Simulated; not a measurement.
# Sb3Er, a composed functional: a self-consistent calculation at fixed positions

Program: an electronic-structure code (development build), plane waves with its own PAW datasets. The cell is a known structure type with other elements put in, at an estimated volume. It was generated, and needn't be a real material.

## Input

Lengths are in Å, energies in eV and positions fractional. Keys for the starting density, mixing and convergence are left out.

```yaml
crystal:
  lattice:
    - [4.70594388, 0.0, 0.0]
    - [0.0, 4.70594388, 0.0]
    - [0.0, 0.0, 4.70594388]
  atoms:
    - { symbol: Sb, position: [0.0, 0.5, 0.5] }
    - { symbol: Sb, position: [0.5, 0.0, 0.5] }
    - { symbol: Sb, position: [0.5, 0.5, 0.0] }
    - { symbol: Er, position: [0.0, 0.0, 0.0] }
kpoints:
  mp_grid: { grid: [4, 4, 4], shift: [0.5, 0.5, 0.5] }
magnetization:
  spin_polarized: false
scf:
  occupations: { method: gaussian, width: 0.114 }
  lower_state_search: "off"
hamiltonian:
  pseudopotentials: { kind: paw }
  xc: { exchange: rpbe, correlation: pbe }
basis:
  ecutwfc: 420
```

## Result

- Free energy: -31578.7654 eV per cell, -7894.6913 eV per atom (its zero depends on the PAW datasets)
- Energy extrapolated to zero smearing: -31578.6849 eV per cell
- Valence electrons: 67
- k-points at the start of the run: 4
- Spin: not polarised

Electrons near each atom are the smooth valence density's integral over a sphere (radii in Å: Sb 1.40, Er 1.40). The spheres may overlap, only waves up to 11 Å⁻¹ are summed, and the values aren't ionic charges.

| Atom | Electrons |
|---|---|
| Sb 1 | 13.04 |
| Sb 2 | 13.04 |
| Sb 3 | 13.04 |
| Er 4 | 20.00 |

Long-wave Fourier components of the smooth valence density, as its integral over the cell times exp(-iG·r), in electrons:

| h k l | d, Å | Re | Im |
|---|---|---|---|
| 0 0 1 | 4.706 | 6.33 | 0.00 |
| 0 1 0 | 4.706 | 6.33 | 0.00 |
| 1 0 0 | 4.706 | 6.33 | 0.00 |
| 0 1 1 | 3.328 | 5.83 | 0.00 |
| 0 1 -1 | 3.328 | 5.83 | 0.00 |
| 1 0 1 | 3.328 | 5.83 | 0.00 |
| 1 0 -1 | 3.328 | 5.83 | 0.00 |
| 1 1 0 | 3.328 | 5.83 | 0.00 |
| 1 -1 0 | 3.328 | 5.83 | 0.00 |
| 1 1 1 | 2.717 | 37.9 | 0.00 |
| 1 1 -1 | 2.717 | 37.9 | 0.00 |
| 1 -1 1 | 2.717 | 37.9 | 0.00 |
| 1 -1 -1 | 2.717 | 37.9 | 0.00 |
| 0 0 2 | 2.353 | 33.2 | 0.00 |

This state isn't known to be the ground state.
